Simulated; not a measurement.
# Ga2As4Zn2, PBE: a self-consistent calculation at fixed positions

Program: an electronic-structure code (development build), plane waves with its own PAW datasets. The cell is a known structure type with other elements put in, then strained and with its atoms displaced. It was generated, and needn't be a real material.

## Input

Lengths are in Å, energies in eV and positions fractional. Keys for the starting density, mixing and convergence are left out.

```yaml
crystal:
  lattice:
    - [0.075124, 5.783274, -0.013496]
    - [5.846423, 0.075124, 0.088301]
    - [2.872472, 2.942695, -5.534013]
  atoms:
    - { symbol: Ga, position: [0.454548, 0.573368, 0.978486] }
    - { symbol: Ga, position: [0.202468, 0.770612, 0.458015] }
    - { symbol: As, position: [0.35639, 0.336678, 0.808299] }
    - { symbol: As, position: [0.641331, 0.169668, 0.230564] }
    - { symbol: As, position: [0.905869, 0.894502, 0.720577] }
    - { symbol: As, position: [0.129089, 0.623589, 0.289772] }
    - { symbol: Zn, position: [0.000607, 0.982608, 0.992725] }
    - { symbol: Zn, position: [0.686501, 0.200799, 0.561498] }
kpoints:
  mp_grid: { grid: [4, 4, 3], shift: [0.5, 0.5, 0.0] }
magnetization:
  spin_polarized: false
scf:
  occupations: { method: fermi_dirac }
  lower_state_search: "off"
hamiltonian:
  pseudopotentials: { kind: paw }
  xc: pbe
basis:
  ecutwfc: 420
```

## Result

- Free energy: -33625.7197 eV per cell, -4203.2150 eV per atom (its zero depends on the PAW datasets)
- Energy extrapolated to zero smearing: -33625.6568 eV per cell
- Valence electrons: 110
- k-points at the start of the run: 24
- Spin: not polarised

Electrons near each atom are the smooth valence density's integral over a sphere (radii in Å: Ga 1.40, As 1.40, Zn 1.40). The spheres may overlap, only waves up to 11 Å⁻¹ are summed, and the values aren't ionic charges.

| Atom | Electrons |
|---|---|
| Ga 1 | 12.11 |
| Ga 2 | 12.85 |
| As 3 | 14.08 |
| As 4 | 13.85 |
| As 5 | 14.25 |
| As 6 | 14.69 |
| Zn 7 | 11.30 |
| Zn 8 | 11.41 |

Long-wave Fourier components of the smooth valence density, as its integral over the cell times exp(-iG·r), in electrons:

| h k l | d, Å | Re | Im |
|---|---|---|---|
| 0 0 1 | 5.569 | 1.68 | 2.39 |
| 0 1 0 | 5.242 | 5.44 | 1.96 |
| 1 0 1 | 5.143 | -10.4 | -3.91 |
| 1 0 0 | 5.120 | 2.37 | -6.52 |
| 0 1 1 | 5.109 | 0.84 | 1.90 |
| 1 1 1 | 4.164 | 0.61 | -11.0 |
| 1 -1 0 | 4.057 | -1.75 | -3.20 |
| 1 1 0 | 3.365 | 38.3 | 47.9 |
| 1 -1 1 | 3.320 | 34.4 | 50.9 |
| 1 1 2 | 3.306 | 24.1 | -32.3 |
| 1 -1 -1 | 3.241 | 36.1 | -31.7 |
| 0 1 -1 | 3.179 | -9.32 | -8.75 |
| 1 0 2 | 3.132 | 20.5 | -5.26 |
| 1 0 -1 | 3.117 | -3.66 | -1.84 |

This state isn't known to be the ground state.
